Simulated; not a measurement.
# Ru2ScB2, PBE: a self-consistent calculation at fixed positions

Program: an electronic-structure code (development build), plane waves with its own PAW datasets. The cell is a known structure type with other elements put in, then strained and with its atoms displaced. It was generated, and needn't be a real material.

## Input

Lengths are in Å, energies in eV and positions fractional. Keys for the starting density, mixing and convergence are left out.

```yaml
crystal:
  lattice:
    - [0.023287, 3.607419, 0.030738]
    - [3.580681, 0.023287, -0.011839]
    - [1.815629, 1.779926, -4.159944]
  atoms:
    - { symbol: Ru, position: [0.757038, 0.23682, 0.507445] }
    - { symbol: Ru, position: [0.204382, 0.797628, 0.538315] }
    - { symbol: Sc, position: [0.959291, 0.971544, 0.024344] }
    - { symbol: B, position: [0.372591, 0.368562, 0.261563] }
    - { symbol: B, position: [0.551259, 0.6407, 0.750538] }
kpoints:
  mp_grid: { grid: [5, 6, 4], shift: [0.0, 0.0, 0.5] }
magnetization:
  spin_polarized: false
scf:
  occupations: { method: fermi_dirac }
  lower_state_search: "off"
hamiltonian:
  pseudopotentials: { kind: paw }
  xc: pbe
basis:
  ecutwfc: 420
```

## Result

- Free energy: -14204.2599 eV per cell, -2840.8520 eV per atom (its zero depends on the PAW datasets)
- Energy extrapolated to zero smearing: -14204.2158 eV per cell
- Valence electrons: 49
- k-points at the start of the run: 60
- Spin: not polarised

Electrons near each atom are the smooth valence density's integral over a sphere (radii in Å: Ru 1.40, Sc 1.40, B 1.15). The spheres may overlap, only waves up to 11 Å⁻¹ are summed, and the values aren't ionic charges.

| Atom | Electrons |
|---|---|
| Ru 1 | 16.33 |
| Ru 2 | 16.46 |
| Sc 3 | 9.98 |
| B 4 | 3.38 |
| B 5 | 3.60 |

Long-wave Fourier components of the smooth valence density, as its integral over the cell times exp(-iG·r), in electrons:

| h k l | d, Å | Re | Im |
|---|---|---|---|
| 0 0 1 | 4.169 | -16.3 | 2.27 |
| 1 0 0 | 3.331 | 7.47 | 1.52 |
| 0 1 1 | 3.298 | -1.29 | 1.85 |
| 1 0 1 | 3.290 | 3.87 | 0.41 |
| 0 1 0 | 3.282 | 8.62 | 0.87 |
| 1 1 1 | 2.558 | -8.87 | 4.10 |
| 1 -1 0 | 2.525 | -7.48 | -2.51 |
| 1 0 -1 | 2.220 | 1.70 | 1.19 |
| 0 1 2 | 2.203 | 10.3 | -2.66 |
| 0 1 -1 | 2.188 | 4.20 | 1.45 |
| 1 1 0 | 2.187 | 17.6 | 2.09 |
| 1 0 2 | 2.183 | 5.46 | 0.04 |
| 1 -1 -1 | 2.176 | 15.8 | 5.44 |
| 1 1 2 | 2.173 | 16.5 | -2.97 |

This state isn't known to be the ground state.
